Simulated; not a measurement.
# Ni2MnGe, a composed functional: a self-consistent calculation at fixed positions

Program: an electronic-structure code (development build), plane waves with its own PAW datasets. The cell is a known structure type with other elements put in, at an estimated volume. It was generated, and needn't be a real material.

## Input

Lengths are in Å, energies in eV and positions fractional. Keys for the starting density, mixing and convergence are left out.

```yaml
crystal:
  lattice:
    - [0.0, 2.935556, 2.935556]
    - [2.935556, 0.0, 2.935556]
    - [2.935556, 2.935556, 0.0]
  atoms:
    - { symbol: Ni, position: [0.25, 0.25, 0.25] }
    - { symbol: Ni, position: [0.75, 0.75, 0.75] }
    - { symbol: Mn, position: [0.0, 0.0, 0.0] }
    - { symbol: Ge, position: [0.5, 0.5, 0.5] }
kpoints:
  mp_grid: { grid: [3, 3, 3], shift: [0, 0, 0] }
magnetization:
  spin_polarized: false
scf:
  occupations: { method: fermi_dirac }
hamiltonian:
  pseudopotentials: { kind: paw }
  xc: { preset: r2scan0, exx: 0.306 }
basis:
  ecutwfc: 500
```

## Result

The hybrid ran on the mesh above. Its free energy and density were then corrected to a 5×5×5 mesh, by adding the change that an r2SCAN run showed between the two meshes.

- Free energy: -19883.1318 eV per cell, -4970.7830 eV per atom (its zero depends on the PAW datasets)
- Valence electrons: 65
- k-points at the start of the run: 4
- Spin: not polarised

Electrons near each atom are the smooth valence density's integral over a sphere (radii in Å: Ni 1.38, Mn 1.40, Ge 1.40). The spheres may overlap, only waves up to 11 Å⁻¹ are summed, and the values aren't ionic charges.

| Atom | Electrons |
|---|---|
| Ni 1 | 18.03 |
| Ni 2 | 18.03 |
| Mn 3 | 14.65 |
| Ge 4 | 13.20 |

Long-wave Fourier components of the smooth valence density, as the integral over the cell of the density times exp(-iG·r), in electrons:

| h k l | d, Å | Re | Im |
|---|---|---|---|
| 1 1 1 | 3.390 | 0.84 | 0.00 |
| 0 0 1 | 3.390 | 0.84 | 0.00 |
| 0 1 0 | 3.390 | 0.84 | 0.00 |
| 1 0 0 | 3.390 | 0.84 | 0.00 |
| 0 1 1 | 2.936 | -7.40 | 0.00 |
| 1 0 1 | 2.936 | -7.40 | 0.00 |
| 1 1 0 | 2.936 | -7.40 | 0.00 |
| 1 1 2 | 2.076 | 37.0 | 0.00 |
| 1 2 1 | 2.076 | 37.0 | 0.00 |
| 1 -1 0 | 2.076 | 37.0 | 0.00 |
| 2 1 1 | 2.076 | 37.0 | 0.00 |
| 0 1 -1 | 2.076 | 37.0 | 0.00 |
| 1 0 -1 | 2.076 | 37.0 | 0.00 |
| 2 2 2 | 1.695 | -5.60 | 0.00 |

This state isn't known to be the ground state. Spin polarisation was switched off, and a magnetic state may lie much lower.
